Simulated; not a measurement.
# AgSb2F12, r2SCAN: a self-consistent calculation at fixed positions

Program: an electronic-structure code (development build), plane waves with its own PAW datasets. The cell is strained, with displaced atoms. It was generated, and needn't be a real material.

## Input

Lengths are in Å, energies in eV and positions fractional. Keys for the starting density, mixing and convergence are left out.

```yaml
crystal:
  lattice:
    - [5.094766, 0.007209, -0.03642]
    - [2.235667, 4.994114, -0.037126]
    - [0.090567, 2.280253, 7.909687]
  atoms:
    - { symbol: Ag, position: [0.501911, 0.49968, 0.499773] }
    - { symbol: Sb, position: [0.723541, 0.018753, 0.231702] }
    - { symbol: Sb, position: [0.270346, 0.989707, 0.76521] }
    - { symbol: F, position: [0.346653, 0.228192, 0.227301] }
    - { symbol: F, position: [0.651868, 0.769316, 0.776344] }
    - { symbol: F, position: [0.768601, 0.222247, 0.37235] }
    - { symbol: F, position: [0.231724, 0.774608, 0.626097] }
    - { symbol: F, position: [0.694948, 0.767906, 0.13487] }
    - { symbol: F, position: [0.3045, 0.229301, 0.867785] }
    - { symbol: F, position: [0.795753, 0.239268, 0.0614] }
    - { symbol: F, position: [0.197659, 0.772156, 0.938377] }
    - { symbol: F, position: [0.688318, 0.785679, 0.430965] }
    - { symbol: F, position: [0.304853, 0.227289, 0.568543] }
    - { symbol: F, position: [0.121113, 0.78436, 0.296528] }
    - { symbol: F, position: [0.875507, 0.20731, 0.71101] }
kpoints:
  mp_grid: { grid: [4, 4, 3], shift: [0.0, 0.0, 0.0] }
magnetization:
  spin_polarized: false
scf:
  occupations: { method: fermi_dirac }
  lower_state_search: "off"
hamiltonian:
  pseudopotentials: { kind: paw }
  xc: r2scan
basis:
  ecutwfc: 500
```

## Result

- Free energy: -30316.2575 eV per cell, -2021.0838 eV per atom (its zero depends on the PAW datasets)
- Energy extrapolated to zero smearing: -30316.1833 eV per cell
- Valence electrons: 133
- k-points at the start of the run: 26
- Spin: not polarised

Electrons near each atom are the smooth valence density's integral over a sphere (radii in Å: Ag 1.40, Sb 1.40, F 0.96). The spheres may overlap, only waves up to 11 Å⁻¹ are summed, and the values aren't ionic charges.

| Atom | Electrons |
|---|---|
| Ag 1 | 17.96 |
| Sb 2 | 15.24 |
| Sb 3 | 15.21 |
| F 4 | 6.84 |
| F 5 | 6.82 |
| F 6 | 6.82 |
| F 7 | 6.81 |
| F 8 | 6.82 |
| F 9 | 6.83 |
| F 10 | 6.84 |
| F 11 | 6.84 |
| F 12 | 6.83 |
| F 13 | 6.83 |
| F 14 | 6.80 |
| F 15 | 6.82 |

Long-wave Fourier components of the smooth valence density, as the integral over the cell of the density times exp(-iG·r), in electrons:

| h k l | d, Å | Re | Im |
|---|---|---|---|
| 0 0 1 | 7.920 | -16.3 | -0.07 |
| 0 1 0 | 4.801 | 18.9 | -0.61 |
| 0 1 1 | 4.716 | 14.3 | -0.03 |
| 1 0 0 | 4.618 | -20.4 | 0.16 |
| 1 1 0 | 4.378 | 13.6 | 0.15 |
| 1 0 -1 | 4.198 | -14.4 | -0.15 |
| 1 1 1 | 4.088 | 15.5 | -0.24 |
| 0 0 2 | 3.960 | -12.7 | 0.49 |
| 1 0 1 | 3.809 | 42.2 | 0.96 |
| 0 1 -1 | 3.684 | 15.8 | -0.51 |
| 1 1 -1 | 3.618 | -40.6 | -0.78 |
| 0 1 2 | 3.571 | -38.1 | 1.01 |
| 1 0 -2 | 3.187 | -14.8 | -0.50 |
| 1 1 2 | 3.172 | 16.1 | -0.04 |

This state isn't known to be the ground state.
